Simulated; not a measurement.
# Nb6In2, r2SCAN: a self-consistent calculation at fixed positions

Program: an electronic-structure code (development build), plane waves with its own PAW datasets. The cell is a slab in vacuum. It was generated, and needn't be a real material.

## Input

Lengths are in Å, energies in eV and positions fractional. Keys for the starting density, mixing and convergence are left out.

```yaml
crystal:
  lattice:
    - [5.318495, 0.0, 0.0]
    - [0.301089, 5.465085, 0.0]
    - [0.0, 0.0, 21.29452571]
  atoms:
    - { symbol: Nb, position: [0.461857, 0.245991, 0.39916362] }
    - { symbol: Nb, position: [0.976234, 0.538902, 0.60083638] }
    - { symbol: Nb, position: [0.467087, 0.700286, 0.40426799] }
    - { symbol: Nb, position: [0.983627, 0.456242, 0.47810782] }
    - { symbol: Nb, position: [0.734947, 0.0655, 0.54633141] }
    - { symbol: Nb, position: [0.288262, 0.02388, 0.51782662] }
    - { symbol: In, position: [0.953994, 0.918841, 0.42618959] }
    - { symbol: In, position: [0.54086, 0.490248, 0.51556972] }
kpoints:
  mp_grid: { grid: [4, 4, 1], shift: [0.0, 0.0, 0.0] }
magnetization:
  spin_polarized: false
scf:
  occupations: { method: fermi_dirac }
  lower_state_search: "off"
hamiltonian:
  pseudopotentials: { kind: paw }
  xc: r2scan
efield:
  axis: 3
  dipole_correction: true
basis:
  ecutwfc: 500
```

## Result

- Free energy: -38593.9066 eV per cell, -4824.2383 eV per atom (its zero depends on the PAW datasets)
- Energy extrapolated to zero smearing: -38593.7346 eV per cell
- Valence electrons: 104
- k-points at the start of the run: 10
- Spin: not polarised

Electrons near each atom are the smooth valence density's integral over a sphere (radii in Å: Nb 1.40, In 1.40). The spheres may overlap, only waves up to 11 Å⁻¹ are summed, and the values aren't ionic charges.

| Atom | Electrons |
|---|---|
| Nb 1 | 11.29 |
| Nb 2 | 11.09 |
| Nb 3 | 11.38 |
| Nb 4 | 11.41 |
| Nb 5 | 11.41 |
| Nb 6 | 11.39 |
| In 7 | 11.70 |
| In 8 | 11.98 |

Long-wave Fourier components of the smooth valence density, as its integral over the cell times exp(-iG·r), in electrons:

| h k l | d, Å | Re | Im |
|---|---|---|---|
| 0 0 1 | 21.294 | -93.1 | -8.40 |
| 0 0 2 | 10.647 | 65.4 | 12.8 |
| 0 0 3 | 7.098 | -32.0 | -11.2 |
| 0 1 0 | 5.465 | -4.52 | -2.01 |
| 0 0 4 | 5.324 | 4.77 | 4.59 |
| 1 0 0 | 5.310 | -3.09 | 4.12 |
| 0 1 1 | 5.293 | 4.84 | -1.55 |
| 0 1 -1 | 5.293 | 1.94 | 6.59 |
| 1 0 1 | 5.153 | -1.58 | 5.79 |
| 1 0 -1 | 5.153 | 6.48 | -13.5 |
| 0 1 2 | 4.862 | -3.88 | 1.96 |
| 0 1 -2 | 4.862 | 2.33 | -9.70 |
| 1 0 2 | 4.752 | 5.64 | -10.4 |
| 1 0 -2 | 4.752 | -7.55 | 16.6 |

This state isn't known to be the ground state.
